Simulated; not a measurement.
# SnTl2As2Se5, r2SCAN: a self-consistent calculation at fixed positions

Program: an electronic-structure code (development build), plane waves with its own PAW datasets. The cell is a crystal's, with a point defect. It was generated, and needn't be a real material.

## Input

Lengths are in Å, energies in eV and positions fractional. Keys for the starting density, mixing and convergence are left out.

```yaml
crystal:
  lattice:
    - [6.824411, 0.110235, 0.038888]
    - [-3.316739, 5.934138, -0.002815]
    - [0.041705, 0.020592, 7.448433]
  atoms:
    - { symbol: Sn, position: [0.013055, 0.014159, 0.993912] }
    - { symbol: Tl, position: [0.337114, 0.676968, 0.39376] }
    - { symbol: Tl, position: [0.65992, 0.33608, 0.625443] }
    - { symbol: As, position: [0.325265, 0.654874, 0.926749] }
    - { symbol: As, position: [0.660171, 0.352285, 0.077301] }
    - { symbol: Se, position: [0.183077, 0.339288, 0.76753] }
    - { symbol: Se, position: [0.67938, 0.849905, 0.783026] }
    - { symbol: Se, position: [0.134044, 0.809874, 0.764332] }
    - { symbol: Se, position: [0.352828, 0.13169, 0.234625] }
    - { symbol: Se, position: [0.884181, 0.199285, 0.233328] }
kpoints:
  mp_grid: { grid: [3, 3, 3], shift: [0.0, 0.0, 0.0] }
magnetization:
  spin_polarized: false
scf:
  occupations: { method: fermi_dirac, width: 0.0136 }
  lower_state_search: "off"
hamiltonian:
  pseudopotentials: { kind: paw }
  xc: r2scan
total_charge: 2
basis:
  ecutwfc: 500
```

## Result

- Free energy: -66089.9914 eV per cell, -6608.9991 eV per atom (its zero depends on the PAW datasets)
- Energy extrapolated to zero smearing: -66089.9912 eV per cell
- Valence electrons: 148
- k-points at the start of the run: 14
- Spin: not polarised

Electrons near each atom are the smooth valence density's integral over a sphere (radii in Å: Sn 1.40, Tl 1.40, As 1.40, Se 1.40). The spheres may overlap, only waves up to 11 Å⁻¹ are summed, and the values aren't ionic charges.

| Atom | Electrons |
|---|---|
| Sn 1 | 12.25 |
| Tl 2 | 11.05 |
| Tl 3 | 11.07 |
| As 4 | 14.13 |
| As 5 | 13.81 |
| Se 6 | 15.10 |
| Se 7 | 14.96 |
| Se 8 | 14.97 |
| Se 9 | 14.97 |
| Se 10 | 14.87 |

Long-wave Fourier components of the smooth valence density, as its integral over the cell times exp(-iG·r), in electrons:

| h k l | d, Å | Re | Im |
|---|---|---|---|
| 0 0 1 | 7.448 | 28.9 | 15.8 |
| 1 0 0 | 6.011 | -1.45 | -14.4 |
| 0 1 0 | 5.987 | 6.27 | -11.7 |
| 1 -1 0 | 5.847 | -4.58 | 9.63 |
| 1 0 1 | 4.706 | 15.2 | 6.53 |
| 0 1 1 | 4.678 | -24.7 | -9.47 |
| 0 1 -1 | 4.654 | 39.3 | 6.15 |
| 1 0 -1 | 4.649 | 0.54 | -7.90 |
| 1 -1 1 | 4.615 | -0.60 | 12.4 |
| 1 -1 -1 | 4.584 | 20.1 | -8.65 |
| 0 0 2 | 3.724 | -34.7 | 5.08 |
| 1 1 0 | 3.494 | 32.4 | -0.69 |
| 2 -1 0 | 3.411 | 13.1 | 8.57 |
| 1 -2 0 | 3.398 | 31.6 | -0.16 |

This state isn't known to be the ground state.
